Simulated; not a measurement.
# I2Pd2Br2, LDA with spin-orbit coupling: a self-consistent calculation at fixed positions

Program: an electronic-structure code (development build), plane waves with its own PAW datasets. The cell is a known structure type with other elements put in, at an estimated volume. It was generated, and needn't be a real material.

## Input

Lengths are in Å, energies in eV and positions fractional. Keys for the starting density, mixing and convergence are left out.

```yaml
crystal:
  lattice:
    - [4.17210549, 0.0, 0.0]
    - [0.0, 3.72078878, 0.0]
    - [0.0, 0.0, 8.91196452]
  atoms:
    - { symbol: I, position: [0.0, 0.5, 0.113] }
    - { symbol: I, position: [0.5, 0.0, 0.887] }
    - { symbol: Pd, position: [0.0, 0.0, 0.98], spin: 1, spin_axis: [0.0, 0.0, 1.0] }
    - { symbol: Pd, position: [0.5, 0.5, 0.02], spin: 1, spin_axis: [0.0, 0.0, 1.0] }
    - { symbol: Br, position: [0.0, 0.0, 0.336] }
    - { symbol: Br, position: [0.5, 0.5, 0.664] }
kpoints:
  mp_grid: { grid: [4, 5, 2], shift: [0.5, 0.0, 0.5] }
magnetization:
  noncollinear: true
  spin_orbit: true
scf:
  occupations: { method: fermi_dirac }
hamiltonian:
  pseudopotentials: { kind: paw_fr }
  xc: lda
basis:
  ecutwfc: 420
```

## Result

- Free energy: -33786.6087 eV per cell, -5631.1015 eV per atom (its zero depends on the PAW datasets)
- Energy extrapolated to zero smearing: -33786.5591 eV per cell
- Valence electrons: 84
- k-points at the start of the run: 6
- Spin: spinor wavefunctions, with every site's spin moment under 0.01 μB

Electrons near each atom are the smooth valence density's integral over a sphere (radii in Å: I 1.40, Pd 1.40, Br 1.40). The spheres may overlap, only waves up to 11 Å⁻¹ are summed, and the values aren't ionic charges.

| Atom | Electrons |
|---|---|
| I 1 | 16.33 |
| I 2 | 16.33 |
| Pd 3 | 18.89 |
| Pd 4 | 18.89 |
| Br 5 | 6.09 |
| Br 6 | 6.09 |

Long-wave Fourier components of the smooth valence density, as its integral over the cell times exp(-iG·r), in electrons:

| h k l | d, Å | Re | Im |
|---|---|---|---|
| 0 0 1 | 8.912 | 51.0 | 0.00 |
| 0 0 2 | 4.456 | 27.8 | 0.00 |
| 1 0 1 | 3.779 | 0.00 | -18.9 |
| 1 0 -1 | 3.779 | 0.00 | 18.9 |
| 0 1 1 | 3.434 | 0.00 | 11.6 |
| 0 1 -1 | 3.434 | 0.00 | -11.6 |
| 1 0 2 | 3.046 | 0.00 | -9.25 |
| 1 0 -2 | 3.046 | 0.00 | 9.25 |
| 0 0 3 | 2.971 | 16.6 | 0.00 |
| 0 1 2 | 2.856 | 0.00 | 29.2 |
| 0 1 -2 | 2.856 | 0.00 | -29.2 |
| 1 1 0 | 2.777 | 7.95 | 0.00 |
| 1 -1 0 | 2.777 | 7.95 | 0.00 |
| 1 1 1 | 2.651 | 4.96 | 0.00 |

This state isn't known to be the ground state.
